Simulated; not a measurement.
# Cs2H4In, LDA: a self-consistent calculation at fixed positions

Program: an electronic-structure code (development build), plane waves with its own PAW datasets. The cell is a known structure type with other elements put in, at an estimated volume. It was generated, and needn't be a real material.

## Input

Lengths are in Å, energies in eV and positions fractional. Keys for the starting density, mixing and convergence are left out.

```yaml
crystal:
  lattice:
    - [0.0, 4.391761, 0.0]
    - [4.391761, 0.0, 0.0]
    - [2.19588, 2.19588, -7.496588]
  atoms:
    - { symbol: Cs, position: [0.358, 0.358, 0.284] }
    - { symbol: Cs, position: [0.642, 0.642, 0.716] }
    - { symbol: H, position: [0.5, 0.0, 0.0] }
    - { symbol: H, position: [0.0, 0.5, 0.0] }
    - { symbol: In, position: [0.0, 0.0, 0.0] }
    - { symbol: H, position: [0.137, 0.137, 0.726] }
    - { symbol: H, position: [0.863, 0.863, 0.274] }
kpoints:
  mp_grid: { grid: [4, 4, 3], shift: [0.0, 0.0, 0.5] }
magnetization:
  spin_polarized: false
scf:
  occupations: { method: fermi_dirac }
  lower_state_search: "off"
hamiltonian:
  pseudopotentials: { kind: paw }
  xc: lda
basis:
  ecutwfc: 420
```

## Result

- Free energy: -16530.0977 eV per cell, -2361.4425 eV per atom (its zero depends on the PAW datasets)
- Energy extrapolated to zero smearing: -16530.0797 eV per cell
- Valence electrons: 35
- k-points at the start of the run: 17
- Spin: not polarised

Electrons near each atom are the smooth valence density's integral over a sphere (radii in Å: Cs 1.40, H 0.66, In 1.40). The spheres may overlap, only waves up to 11 Å⁻¹ are summed, and the values aren't ionic charges.

| Atom | Electrons |
|---|---|
| Cs 1 | 6.69 |
| Cs 2 | 6.69 |
| H 3 | 0.58 |
| H 4 | 0.58 |
| In 5 | 11.50 |
| H 6 | 0.59 |
| H 7 | 0.59 |

Long-wave Fourier components of the smooth valence density, as its integral over the cell times exp(-iG·r), in electrons:

| h k l | d, Å | Re | Im |
|---|---|---|---|
| 0 0 1 | 7.497 | 10.3 | 0.00 |
| 0 1 0 | 4.215 | 4.57 | 0.00 |
| 1 0 0 | 4.215 | 4.57 | 0.00 |
| 0 1 1 | 4.215 | 4.57 | 0.00 |
| 1 0 1 | 4.215 | 4.57 | 0.00 |
| 0 0 2 | 3.748 | 1.04 | 0.00 |
| 0 1 2 | 3.299 | 13.1 | 0.00 |
| 0 1 -1 | 3.299 | 13.1 | 0.00 |
| 1 0 2 | 3.299 | 13.1 | 0.00 |
| 1 0 -1 | 3.299 | 13.1 | 0.00 |
| 1 1 1 | 3.105 | 14.3 | 0.00 |
| 1 -1 0 | 3.105 | 14.3 | 0.00 |
| 1 1 2 | 2.869 | 4.41 | 0.00 |
| 1 1 0 | 2.869 | 4.41 | 0.00 |

This state isn't known to be the ground state.
